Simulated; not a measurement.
# Mo6Sn2, HSE06: a self-consistent calculation at fixed positions

Program: an electronic-structure code (development build), plane waves with its own PAW datasets. The cell matches entry 1521796 of the Crystallography Open Database, at 1.035 times its volume per atom.

## Input

Lengths are in Å, energies in eV and positions fractional. Keys for the starting density, mixing and convergence are left out.

```yaml
crystal:
  lattice:
    - [5.153312, 0.0, 0.0]
    - [0.0, 5.153312, 0.0]
    - [0.0, 0.0, 5.153312]
  atoms:
    - { symbol: Mo, position: [0.25, 0.0, 0.5] }
    - { symbol: Mo, position: [0.5, 0.75, 0.0] }
    - { symbol: Mo, position: [0.75, 0.0, 0.5] }
    - { symbol: Mo, position: [0.5, 0.25, 0.0] }
    - { symbol: Mo, position: [0.0, 0.5, 0.75] }
    - { symbol: Mo, position: [0.0, 0.5, 0.25] }
    - { symbol: Sn, position: [0.0, 0.0, 0.0] }
    - { symbol: Sn, position: [0.5, 0.5, 0.5] }
kpoints:
  mp_grid: { grid: [2, 2, 2], shift: [0, 0, 0] }
magnetization:
  spin_polarized: false
scf:
  occupations: { method: gaussian, width: 0.1424 }
hamiltonian:
  pseudopotentials: { kind: paw }
  xc: hse06
basis:
  ecutwfc: 420
```

## Result

The hybrid ran on the mesh above. Its free energy and density were then corrected to a 4×4×4 mesh, by adding the change that a PBE run showed between the two meshes.

- Free energy: -41803.8307 eV per cell, -5225.4788 eV per atom (its zero depends on the PAW datasets)
- Valence electrons: 112
- k-points at the start of the run: 4
- Spin: not polarised

Electrons near each atom are the smooth valence density's integral over a sphere (radii in Å: Mo 1.40, Sn 1.40). The spheres may overlap, only waves up to 11 Å⁻¹ are summed, and the values aren't ionic charges.

| Atom | Electrons |
|---|---|
| Mo 1 | 12.68 |
| Mo 2 | 12.68 |
| Mo 3 | 12.68 |
| Mo 4 | 12.68 |
| Mo 5 | 12.68 |
| Mo 6 | 12.68 |
| Sn 7 | 12.61 |
| Sn 8 | 12.61 |

Long-wave Fourier components of the smooth valence density, as its integral over the cell times exp(-iG·r), in electrons:

| h k l | d, Å | Re | Im |
|---|---|---|---|
| 0 1 1 | 3.644 | 0.53 | 0.00 |
| 0 1 -1 | 3.644 | 0.53 | 0.00 |
| 1 0 1 | 3.644 | 0.53 | 0.00 |
| 1 0 -1 | 3.644 | 0.53 | 0.00 |
| 1 1 0 | 3.644 | 0.53 | 0.00 |
| 1 -1 0 | 3.644 | 0.53 | 0.00 |
| 0 0 2 | 2.577 | 27.1 | 0.00 |
| 0 2 0 | 2.577 | 27.1 | 0.00 |
| 2 0 0 | 2.577 | 27.1 | 0.00 |
| 0 1 2 | 2.305 | 21.7 | 0.00 |
| 0 1 -2 | 2.305 | 21.7 | 0.00 |
| 0 2 1 | 2.305 | -21.7 | 0.00 |
| 0 2 -1 | 2.305 | -21.7 | 0.00 |
| 1 0 2 | 2.305 | -21.7 | 0.00 |

This state isn't known to be the ground state.
